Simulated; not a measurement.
# V2Mg2Ba, a composed functional: a self-consistent calculation at fixed positions

Program: an electronic-structure code (development build), plane waves with its own PAW datasets. The cell is a known structure type with other elements put in, then strained and with its atoms displaced. It was generated, and needn't be a real material.

## Input

Lengths are in Å, energies in eV and positions fractional. Keys for the starting density, mixing and convergence are left out.

```yaml
crystal:
  lattice:
    - [2.20802, 3.826624, 0.006571]
    - [-2.191425, 3.817043, 0.05426]
    - [-0.08066, 0.059402, 7.365851]
  atoms:
    - { symbol: V, position: [0.33812, 0.310689, 0.265143] }
    - { symbol: V, position: [0.657054, 0.689157, 0.739059] }
    - { symbol: Mg, position: [0.342874, 0.310141, 0.621735] }
    - { symbol: Mg, position: [0.675601, 0.659894, 0.373772] }
    - { symbol: Ba, position: [0.993539, 0.996408, 0.007482] }
kpoints:
  mp_grid: { grid: [5, 5, 3], shift: [0.0, 0.5, 0.0] }
magnetization:
  spin_polarized: false
scf:
  occupations: { method: gaussian, width: 0.0176 }
  lower_state_search: "off"
hamiltonian:
  pseudopotentials: { kind: paw }
  xc: { exchange: r2scan, correlation: pbe }
basis:
  ecutwfc: 500
```

## Result

- Free energy: -15640.9076 eV per cell, -3128.1815 eV per atom (its zero depends on the PAW datasets)
- Energy extrapolated to zero smearing: -15640.9068 eV per cell
- Valence electrons: 56
- k-points at the start of the run: 38
- Spin: not polarised

Electrons near each atom are the smooth valence density's integral over a sphere (radii in Å: V 1.40, Mg 1.40, Ba 1.40). The spheres may overlap, only waves up to 11 Å⁻¹ are summed, and the values aren't ionic charges.

| Atom | Electrons |
|---|---|
| V 1 | 11.93 |
| V 2 | 11.89 |
| Mg 3 | 9.19 |
| Mg 4 | 9.19 |
| Ba 5 | 7.49 |

Long-wave Fourier components of the smooth valence density, as its integral over the cell times exp(-iG·r), in electrons:

| h k l | d, Å | Re | Im |
|---|---|---|---|
| 0 0 1 | 7.364 | -7.09 | -0.55 |
| 1 1 0 | 3.821 | -14.8 | -0.18 |
| 1 0 0 | 3.820 | -13.3 | 0.51 |
| 0 1 0 | 3.805 | -9.29 | -0.58 |
| 0 0 2 | 3.682 | -13.8 | 0.07 |
| 0 1 1 | 3.418 | 2.32 | 1.66 |
| 1 1 1 | 3.414 | 16.6 | -0.05 |
| 1 0 -1 | 3.406 | 16.3 | 1.10 |
| 1 0 1 | 3.376 | 4.34 | -0.68 |
| 1 1 -1 | 3.370 | 5.08 | 0.37 |
| 0 1 -1 | 3.344 | 16.5 | 0.13 |
| 0 1 2 | 2.682 | -1.28 | -1.85 |
| 1 1 2 | 2.673 | 20.4 | 0.57 |
| 1 0 -2 | 2.666 | 19.9 | -0.42 |

This state isn't known to be the ground state.
